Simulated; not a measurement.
# Sr2AgC6W, r2SCAN: a self-consistent calculation at fixed positions

Program: an electronic-structure code (development build), plane waves with its own PAW datasets. The cell is a known structure type with other elements put in, at an estimated volume. It was generated, and needn't be a real material.

## Input

Lengths are in Å, energies in eV and positions fractional. Keys for the starting density, mixing and convergence are left out.

```yaml
crystal:
  lattice:
    - [0.0, 5.516307, 0.0]
    - [5.516307, 0.0, 0.0]
    - [2.758153, 2.758153, -4.275417]
  atoms:
    - { symbol: Sr, position: [0.75, 0.25, 0.5] }
    - { symbol: Sr, position: [0.25, 0.75, 0.5] }
    - { symbol: Ag, position: [0.0, 0.0, 0.0] }
    - { symbol: C, position: [0.276, 0.276, 0.448] }
    - { symbol: C, position: [0.724, 0.724, 0.552] }
    - { symbol: W, position: [0.5, 0.5, 0.0] }
    - { symbol: C, position: [0.213, 0.289, 0.0] }
    - { symbol: C, position: [0.289, 0.787, 0.0] }
    - { symbol: C, position: [0.787, 0.711, 0.0] }
    - { symbol: C, position: [0.711, 0.213, 0.0] }
kpoints:
  mp_grid: { grid: [4, 4, 4], shift: [0.0, 0.0, 0.0] }
magnetization:
  spin_polarized: false
scf:
  occupations: { method: fermi_dirac }
  lower_state_search: "off"
hamiltonian:
  pseudopotentials: { kind: paw }
  xc: r2scan
basis:
  ecutwfc: 500
```

## Result

- Free energy: -26603.9098 eV per cell, -2660.3910 eV per atom (its zero depends on the PAW datasets)
- Energy extrapolated to zero smearing: -26603.8067 eV per cell
- Valence electrons: 77
- k-points at the start of the run: 14
- Spin: not polarised

Electrons near each atom are the smooth valence density's integral over a sphere (radii in Å: Sr 1.40, Ag 1.40, C 1.06, W 1.40). The spheres may overlap, only waves up to 11 Å⁻¹ are summed, and the values aren't ionic charges.

| Atom | Electrons |
|---|---|
| Sr 1 | 8.18 |
| Sr 2 | 8.18 |
| Ag 3 | 19.02 |
| C 4 | 3.67 |
| C 5 | 3.67 |
| W 6 | 13.89 |
| C 7 | 3.74 |
| C 8 | 3.74 |
| C 9 | 3.74 |
| C 10 | 3.74 |

Long-wave Fourier components of the smooth valence density, as its integral over the cell times exp(-iG·r), in electrons:

| h k l | d, Å | Re | Im |
|---|---|---|---|
| 0 1 0 | 4.635 | 4.08 | 0.00 |
| 0 1 1 | 4.635 | 4.08 | 0.00 |
| 1 0 0 | 4.635 | 4.08 | 0.00 |
| 1 0 1 | 4.635 | 4.08 | 0.00 |
| 0 0 1 | 4.275 | 18.5 | 0.00 |
| 1 1 1 | 3.901 | 17.0 | 0.00 |
| 1 -1 0 | 3.901 | 17.0 | 0.00 |
| 1 1 0 | 2.882 | 23.2 | 0.00 |
| 1 1 2 | 2.882 | 23.2 | 0.00 |
| 1 -1 1 | 2.882 | 23.2 | 0.00 |
| 1 -1 -1 | 2.882 | 23.2 | 0.00 |
| 0 2 1 | 2.758 | 23.4 | 0.00 |
| 2 0 1 | 2.758 | 23.4 | 0.00 |
| 0 1 2 | 2.532 | 6.71 | 0.00 |

This state isn't known to be the ground state.
